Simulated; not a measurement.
# LuSi2Au2, r2SCAN: a self-consistent calculation at fixed positions

Program: an electronic-structure code (development build), plane waves with its own PAW datasets. The cell is a known structure type with other elements put in, at an estimated volume. It was generated, and needn't be a real material.

## Input

Lengths are in Å, energies in eV and positions fractional. Keys for the starting density, mixing and convergence are left out.

```yaml
crystal:
  lattice:
    - [0.0, 4.260491, 0.0]
    - [4.260491, 0.0, 0.0]
    - [2.130245, 2.130245, -5.000207]
  atoms:
    - { symbol: Lu, position: [0.0, 0.0, 0.0] }
    - { symbol: Si, position: [0.39, 0.39, 0.22] }
    - { symbol: Si, position: [0.61, 0.61, 0.78] }
    - { symbol: Au, position: [0.75, 0.25, 0.5] }
    - { symbol: Au, position: [0.25, 0.75, 0.5] }
kpoints:
  mp_grid: { grid: [5, 5, 4], shift: [0.0, 0.0, 0.5] }
magnetization:
  spin_polarized: false
scf:
  occupations: { method: fermi_dirac }
  lower_state_search: "off"
hamiltonian:
  pseudopotentials: { kind: paw }
  xc: r2scan
basis:
  ecutwfc: 500
```

## Result

- Free energy: -42351.2696 eV per cell, -8470.2539 eV per atom (its zero depends on the PAW datasets)
- Energy extrapolated to zero smearing: -42351.2578 eV per cell
- Valence electrons: 71
- k-points at the start of the run: 30
- Spin: not polarised

Electrons near each atom are the smooth valence density's integral over a sphere (radii in Å: Lu 1.40, Si 1.40, Au 1.40). The spheres may overlap, only waves up to 11 Å⁻¹ are summed, and the values aren't ionic charges.

| Atom | Electrons |
|---|---|
| Lu 1 | 22.72 |
| Si 2 | 3.71 |
| Si 3 | 3.71 |
| Au 4 | 18.09 |
| Au 5 | 18.09 |

Long-wave Fourier components of the smooth valence density, as its integral over the cell times exp(-iG·r), in electrons:

| h k l | d, Å | Re | Im |
|---|---|---|---|
| 0 0 1 | 5.000 | -9.33 | 0.00 |
| 0 1 0 | 3.920 | 16.6 | 0.00 |
| 0 1 1 | 3.920 | 16.6 | 0.00 |
| 1 0 0 | 3.920 | 16.6 | 0.00 |
| 1 0 1 | 3.920 | 16.6 | 0.00 |
| 1 1 1 | 3.013 | -4.27 | 0.00 |
| 1 -1 0 | 3.013 | -4.27 | 0.00 |
| 0 1 2 | 2.625 | 16.3 | 0.00 |
| 0 1 -1 | 2.625 | 16.3 | 0.00 |
| 1 0 2 | 2.625 | 16.3 | 0.00 |
| 1 0 -1 | 2.625 | 16.3 | 0.00 |
| 1 1 0 | 2.580 | 36.0 | 0.00 |
| 1 1 2 | 2.580 | 36.0 | 0.00 |
| 1 -1 1 | 2.580 | 36.0 | 0.00 |

This state isn't known to be the ground state.
